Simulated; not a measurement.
# Ru4Tb2Si4, PBE: a self-consistent calculation at fixed positions

Program: an electronic-structure code (development build), plane waves with its own PAW datasets. The cell matches entry 1538172 of the Crystallography Open Database, at 1.024 times its volume per atom.

## Input

Lengths are in Å, energies in eV and positions fractional. Keys for the starting density, mixing and convergence are left out.

```yaml
crystal:
  lattice:
    - [-2.0944764, 2.0944764, 4.82425044]
    - [2.0944764, -2.0944764, 4.82425044]
    - [4.18895281, 4.18895281, -9.64850088]
  symmetry: { detect: false, time_reversal: true }
  atoms:
    - { symbol: Ru, position: [0.75, 0.25, 0.25], spin: 2.0 }
    - { symbol: Ru, position: [0.75, 0.25, 0.75], spin: 2.0 }
    - { symbol: Ru, position: [0.25, 0.75, 0.25], spin: 2.0 }
    - { symbol: Ru, position: [0.25, 0.75, 0.75], spin: 2.0 }
    - { symbol: Tb, position: [0.0, 0.0, 0.0], spin: 6.0 }
    - { symbol: Tb, position: [0.0, 0.0, 0.5], spin: 6.0 }
    - { symbol: Si, position: [0.371, 0.371, 0.0] }
    - { symbol: Si, position: [0.371, 0.371, 0.5] }
    - { symbol: Si, position: [0.629, 0.629, 0.0] }
    - { symbol: Si, position: [0.629, 0.629, 0.5] }
kpoints:
  mp_grid: { grid: [5, 5, 3], shift: [0.0, 0.0, 0.0] }
magnetization:
  spin_polarized: true
scf:
  occupations: { method: fermi_dirac }
  lower_state_search: "off"
hamiltonian:
  pseudopotentials: { kind: paw }
  xc: pbe
basis:
  ecutwfc: 420
```

## Result

- Free energy: -45954.3863 eV per cell, -4595.4386 eV per atom (its zero depends on the PAW datasets)
- Energy extrapolated to zero smearing: -45954.1424 eV per cell
- Valence electrons: 118
- k-points at the start of the run: 38
- Spin: collinear
- Total spin moment of the cell: about 12.0 μB

Electrons near each atom are the smooth valence density's integral over a sphere (radii in Å: Ru 1.40, Tb 1.40, Si 1.40). The spheres may overlap, only waves up to 11 Å⁻¹ are summed, and the values aren't ionic charges. The spin moments are the program's own, from other spheres that don't overlap.

| Atom | Electrons | Spin moment, μB |
|---|---|---|
| Ru 1 | 15.42 | 0.03 |
| Ru 2 | 15.42 | 0.03 |
| Ru 3 | 15.42 | 0.03 |
| Ru 4 | 15.42 | 0.03 |
| Tb 5 | 16.71 | 5.90 |
| Tb 6 | 16.71 | 5.90 |
| Si 7 | 3.91 | 0.00 |
| Si 8 | 3.91 | 0.00 |
| Si 9 | 3.91 | 0.00 |
| Si 10 | 3.91 | 0.00 |

Long-wave Fourier components of the smooth valence density, as its integral over the cell times exp(-iG·r), in electrons:

| h k l | d, Å | Re | Im |
|---|---|---|---|
| 1 1 -2 | 4.824 | -22.5 | 0.00 |
| 0 1 0 | 3.842 | 22.0 | 0.00 |
| 1 0 0 | 3.842 | 22.0 | 0.00 |
| 0 1 -2 | 3.842 | 22.0 | 0.00 |
| 1 0 -2 | 3.842 | 22.0 | 0.00 |
| 0 0 2 | 2.962 | -11.3 | 0.00 |
| 1 -1 0 | 2.962 | -11.3 | 0.00 |
| 1 2 -2 | 2.551 | 21.9 | 0.00 |
| 2 1 -2 | 2.551 | 21.9 | 0.00 |
| 1 2 -4 | 2.551 | 21.9 | 0.00 |
| 2 1 -4 | 2.551 | 21.9 | 0.00 |
| 1 1 0 | 2.524 | 51.8 | 0.00 |
| 1 1 -4 | 2.524 | 51.8 | 0.00 |
| 0 2 -2 | 2.524 | 51.8 | 0.00 |

This state isn't known to be the ground state. An open f shell has many self-consistent states, and a run often ends in a higher one.
